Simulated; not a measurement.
# NiCl2, a composed functional: a self-consistent calculation at fixed positions

Program: an electronic-structure code (development build), plane waves with its own PAW datasets. The cell is a known structure type with other elements put in, then strained and with its atoms displaced. It was generated, and needn't be a real material.

## Input

Lengths are in Å, energies in eV and positions fractional. Keys for the starting density, mixing and convergence are left out.

```yaml
crystal:
  lattice:
    - [1.838072, 3.057773, -0.089153]
    - [-1.820303, 3.047514, -0.116866]
    - [-1.780794, 0.817418, 5.785862]
  atoms:
    - { symbol: Ni, position: [0.050826, 0.963949, 0.951477], spin: 2.0 }
    - { symbol: Cl, position: [0.2624, 0.515242, 0.755502] }
    - { symbol: Cl, position: [0.738474, 0.569166, 0.263349] }
kpoints:
  mp_grid: { grid: [4, 4, 2], shift: [0, 0, 0] }
magnetization:
  spin_polarized: true
scf:
  occupations: { method: fermi_dirac }
hamiltonian:
  pseudopotentials: { kind: paw }
  xc: { preset: r2scan0, exx: 0.262 }
basis:
  ecutwfc: 500
```

## Result

The hybrid ran on the mesh above. Its free energy and density were then corrected to a 6×6×3 mesh, by adding the change that an r2SCAN run showed between the two meshes.

- Free energy: -8012.5726 eV per cell, -2670.8575 eV per atom (its zero depends on the PAW datasets)
- Valence electrons: 32
- k-points at the start of the run: 20
- Spin: collinear
- Total spin moment of the cell: about 2.0 μB

Electrons near each atom are the smooth valence density's integral over a sphere (radii in Å: Ni 1.38, Cl 1.28). The spheres may overlap, only waves up to 11 Å⁻¹ are summed, and the values aren't ionic charges. The spin moments are the program's own, from other spheres that don't overlap.

| Atom | Electrons | Spin moment, μB |
|---|---|---|
| Ni 1 | 17.06 | 1.72 |
| Cl 2 | 6.37 | 0.08 |
| Cl 3 | 6.18 | 0.11 |

Long-wave Fourier components of the smooth valence density, as its integral over the cell times exp(-iG·r), in electrons:

| h k l | d, Å | Re | Im |
|---|---|---|---|
| 0 0 1 | 5.824 | 15.2 | 4.75 |
| 1 0 0 | 3.084 | 12.3 | -4.27 |
| 0 1 1 | 3.053 | 12.9 | 6.41 |
| 1 1 0 | 3.037 | 12.7 | -1.05 |
| 0 1 0 | 2.990 | 6.39 | 4.87 |
| 1 0 -1 | 2.980 | 3.87 | -8.26 |
| 0 0 2 | 2.912 | 4.15 | 8.42 |
| 1 1 1 | 2.819 | 6.71 | 4.82 |
| 1 1 -1 | 2.582 | 16.7 | -5.95 |
| 1 0 1 | 2.527 | 17.5 | -0.48 |
| 0 1 2 | 2.487 | 12.7 | 7.25 |
| 0 1 -1 | 2.388 | 11.1 | -0.71 |
| 1 0 -2 | 2.363 | 7.44 | -9.43 |
| 1 1 2 | 2.224 | 10.2 | 5.47 |

This state isn't known to be the ground state.
